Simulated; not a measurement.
# Mn2C2O6, PBE: a self-consistent calculation at fixed positions

Program: an electronic-structure code (development build), plane waves with its own PAW datasets. The cell matches entry 9000097 of the Crystallography Open Database, at 0.990 times its volume per atom.

## Input

Lengths are in Å, energies in eV and positions fractional. Keys for the starting density, mixing and convergence are left out.

```yaml
crystal:
  lattice:
    - [2.38056947, 1.37442244, 5.20388469]
    - [-2.38056947, 1.37442244, 5.20388469]
    - [0.0, -2.74884488, 5.20388469]
  symmetry: { detect: false, time_reversal: true }
  atoms:
    - { symbol: Mn, position: [0.0, 0.0, 0.0], spin: 4.5 }
    - { symbol: Mn, position: [0.5, 0.5, 0.5], spin: 4.5 }
    - { symbol: C, position: [0.25, 0.25, 0.25] }
    - { symbol: C, position: [0.75, 0.75, 0.75] }
    - { symbol: O, position: [0.5192, 0.9808, 0.25] }
    - { symbol: O, position: [0.25, 0.5192, 0.9808] }
    - { symbol: O, position: [0.9808, 0.25, 0.5192] }
    - { symbol: O, position: [0.4808, 0.0192, 0.75] }
    - { symbol: O, position: [0.75, 0.4808, 0.0192] }
    - { symbol: O, position: [0.0192, 0.75, 0.4808] }
kpoints:
  mp_grid: { grid: [5, 5, 5], shift: [0.5, 0.5, 0.5] }
magnetization:
  spin_polarized: true
scf:
  occupations: { method: fermi_dirac }
  lower_state_search: standard
hamiltonian:
  pseudopotentials: { kind: paw }
  xc: pbe
basis:
  ecutwfc: 420
```

## Result

- Free energy: -11703.5149 eV per cell, -1170.3515 eV per atom (its zero depends on the PAW datasets)
- Energy extrapolated to zero smearing: -11703.5149 eV per cell
- Valence electrons: 74
- k-points at the start of the run: 63
- Spin: collinear
- Total spin moment of the cell: about 0.0 μB

Electrons near each atom are the smooth valence density's integral over a sphere (radii in Å: Mn 1.40, C 1.06, O 0.95). The spheres may overlap, only waves up to 11 Å⁻¹ are summed, and the values aren't ionic charges. The spin moments are the program's own, from other spheres that don't overlap.

| Atom | Electrons | Spin moment, μB |
|---|---|---|
| Mn 1 | 14.06 | 4.17 |
| Mn 2 | 14.06 | -4.17 |
| C 3 | 6.02 | 0.00 |
| C 4 | 6.02 | 0.00 |
| O 5 | 5.99 | 0.00 |
| O 6 | 5.99 | 0.00 |
| O 7 | 5.99 | 0.00 |
| O 8 | 5.99 | 0.00 |
| O 9 | 5.99 | 0.00 |
| O 10 | 5.99 | 0.00 |

Long-wave Fourier components of the smooth valence density, as its integral over the cell times exp(-iG·r), in electrons:

| h k l | d, Å | Re | Im |
|---|---|---|---|
| 1 1 0 | 3.646 | 10.4 | 0.00 |
| 1 0 1 | 3.646 | 10.4 | 0.00 |
| 0 1 1 | 3.646 | 10.4 | 0.00 |
| 1 1 2 | 2.834 | 30.2 | 0.00 |
| 2 1 1 | 2.834 | 30.2 | 0.00 |
| 1 2 1 | 2.834 | 30.2 | 0.00 |
| 2 2 2 | 2.602 | -8.78 | 0.00 |
| 0 1 -1 | 2.381 | 11.6 | 0.00 |
| 1 0 -1 | 2.381 | 11.6 | 0.00 |
| 1 -1 0 | 2.381 | 11.6 | 0.00 |
| 0 1 2 | 2.165 | -15.0 | 0.00 |
| 1 0 2 | 2.165 | 15.0 | 0.00 |
| 2 1 0 | 2.165 | 15.0 | 0.00 |
| 1 2 0 | 2.165 | -15.0 | 0.00 |

This state isn't known to be the ground state.
